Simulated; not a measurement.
# Cl4Na2Pd, PBE: a self-consistent calculation at fixed positions

Program: an electronic-structure code (development build), plane waves with its own PAW datasets. The cell is a known structure type with other elements put in, at an estimated volume. It was generated, and needn't be a real material.

## Input

Lengths are in Å, energies in eV and positions fractional. Keys for the starting density, mixing and convergence are left out.

```yaml
crystal:
  lattice:
    - [6.635675, 0.0, 0.0]
    - [0.0, 6.635675, 0.0]
    - [0.0, 0.0, 3.85311]
  atoms:
    - { symbol: Cl, position: [0.23214, 0.23214, 0.0] }
    - { symbol: Cl, position: [0.76786, 0.23214, 0.0] }
    - { symbol: Cl, position: [0.76786, 0.76786, 0.0] }
    - { symbol: Cl, position: [0.23214, 0.76786, 0.0] }
    - { symbol: Na, position: [0.0, 0.5, 0.5] }
    - { symbol: Na, position: [0.5, 0.0, 0.5] }
    - { symbol: Pd, position: [0.0, 0.0, 0.0] }
kpoints:
  mp_grid: { grid: [3, 3, 5], shift: [0.5, 0.5, 0.0] }
magnetization:
  spin_polarized: false
scf:
  occupations: { method: fermi_dirac }
  lower_state_search: "off"
hamiltonian:
  pseudopotentials: { kind: paw }
  xc: pbe
basis:
  ecutwfc: 420
```

## Result

- Free energy: -14271.7894 eV per cell, -2038.8271 eV per atom (its zero depends on the PAW datasets)
- Energy extrapolated to zero smearing: -14271.7894 eV per cell
- Valence electrons: 64
- k-points at the start of the run: 9
- Spin: not polarised

Electrons near each atom are the smooth valence density's integral over a sphere (radii in Å: Cl 1.28, Na 1.40, Pd 1.40). The spheres may overlap, only waves up to 11 Å⁻¹ are summed, and the values aren't ionic charges.

| Atom | Electrons |
|---|---|
| Cl 1 | 6.35 |
| Cl 2 | 6.35 |
| Cl 3 | 6.35 |
| Cl 4 | 6.35 |
| Na 5 | 8.15 |
| Na 6 | 8.15 |
| Pd 7 | 17.90 |

Long-wave Fourier components of the smooth valence density, as the integral over the cell of the density times exp(-iG·r), in electrons:

| h k l | d, Å | Re | Im |
|---|---|---|---|
| 0 1 0 | 6.636 | 19.0 | 0.00 |
| 1 0 0 | 6.636 | 19.0 | 0.00 |
| 1 1 0 | 4.692 | -0.20 | 0.00 |
| 1 -1 0 | 4.692 | -0.20 | 0.00 |
| 0 0 1 | 3.853 | 17.6 | 0.00 |
| 0 1 1 | 3.332 | 14.2 | 0.00 |
| 0 1 -1 | 3.332 | 14.2 | 0.00 |
| 1 0 1 | 3.332 | 14.2 | 0.00 |
| 1 0 -1 | 3.332 | 14.2 | 0.00 |
| 0 2 0 | 3.318 | 10.6 | 0.00 |
| 2 0 0 | 3.318 | 10.6 | 0.00 |
| 1 1 1 | 2.978 | 24.8 | 0.00 |
| 1 1 -1 | 2.978 | 24.8 | 0.00 |
| 1 -1 1 | 2.978 | 24.8 | 0.00 |

This state isn't known to be the ground state.
